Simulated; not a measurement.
# Co2Cl4, PBE +U: a self-consistent calculation at fixed positions

Program: an electronic-structure code (development build), plane waves with its own PAW datasets. The cell is a known structure type with other elements put in, at an estimated volume. It was generated, and needn't be a real material.

## Input

Lengths are in Å, energies in eV and positions fractional. Keys for the starting density, mixing and convergence are left out.

```yaml
crystal:
  lattice:
    - [5.88776999, 0.0, 0.0]
    - [0.0, 5.88776999, 0.0]
    - [0.0, 0.0, 3.87033548]
  atoms:
    - { symbol: Co, position: [0.0, 0.0, 0.0], spin: 3.0 }
    - { symbol: Co, position: [0.5, 0.5, 0.5], spin: -3.0 }
    - { symbol: Cl, position: [0.304, 0.304, 0.0] }
    - { symbol: Cl, position: [0.696, 0.696, 0.0] }
    - { symbol: Cl, position: [0.804, 0.196, 0.5] }
    - { symbol: Cl, position: [0.196, 0.804, 0.5] }
kpoints:
  mp_grid: { grid: [3, 3, 5], shift: [0.0, 0.0, 0.5] }
magnetization:
  spin_polarized: true
scf:
  occupations: { method: fermi_dirac, width: 0.0499 }
hamiltonian:
  pseudopotentials: { kind: paw }
  xc: pbe
  hubbard:
    projectors: all-electron-ortho-atomic
    sites: [{ species: Co, l: d, u_eff: 6.18 }]
basis:
  ecutwfc: 420
```

## Result

- Free energy: -14571.2436 eV per cell, -2428.5406 eV per atom (its zero depends on the PAW datasets)
- Energy extrapolated to zero smearing: -14571.2436 eV per cell
- Valence electrons: 62
- k-points at the start of the run: 12
- Spin: collinear
- Total spin moment of the cell: about 0.0 μB

Electrons near each atom are the smooth valence density's integral over a sphere (radii in Å: Co 1.39, Cl 1.28). The spheres may overlap, only waves up to 11 Å⁻¹ are summed, and the values aren't ionic charges. The spin moments are the program's own, from other spheres that don't overlap.

| Atom | Electrons | Spin moment, μB |
|---|---|---|
| Co 1 | 15.81 | 2.74 |
| Co 2 | 15.81 | -2.74 |
| Cl 3 | 6.24 | -0.02 |
| Cl 4 | 6.24 | -0.02 |
| Cl 5 | 6.24 | 0.02 |
| Cl 6 | 6.24 | 0.02 |

Long-wave Fourier components of the smooth valence density, as its integral over the cell times exp(-iG·r), in electrons:

| h k l | d, Å | Re | Im |
|---|---|---|---|
| 1 1 0 | 4.163 | 30.1 | 0.00 |
| 1 -1 0 | 4.163 | 30.1 | 0.00 |
| 0 1 1 | 3.234 | 20.3 | 0.00 |
| 0 1 -1 | 3.234 | 20.3 | 0.00 |
| 1 0 1 | 3.234 | 20.3 | 0.00 |
| 1 0 -1 | 3.234 | 20.3 | 0.00 |
| 0 2 0 | 2.944 | 14.0 | 0.00 |
| 2 0 0 | 2.944 | 14.0 | 0.00 |
| 1 1 1 | 2.835 | -11.4 | 0.00 |
| 1 1 -1 | 2.835 | -11.4 | 0.00 |
| 1 -1 1 | 2.835 | 11.4 | 0.00 |
| 1 -1 -1 | 2.835 | 11.4 | 0.00 |
| 1 2 0 | 2.633 | 6.75 | 0.00 |
| 1 -2 0 | 2.633 | -6.75 | 0.00 |

This state isn't known to be the ground state.
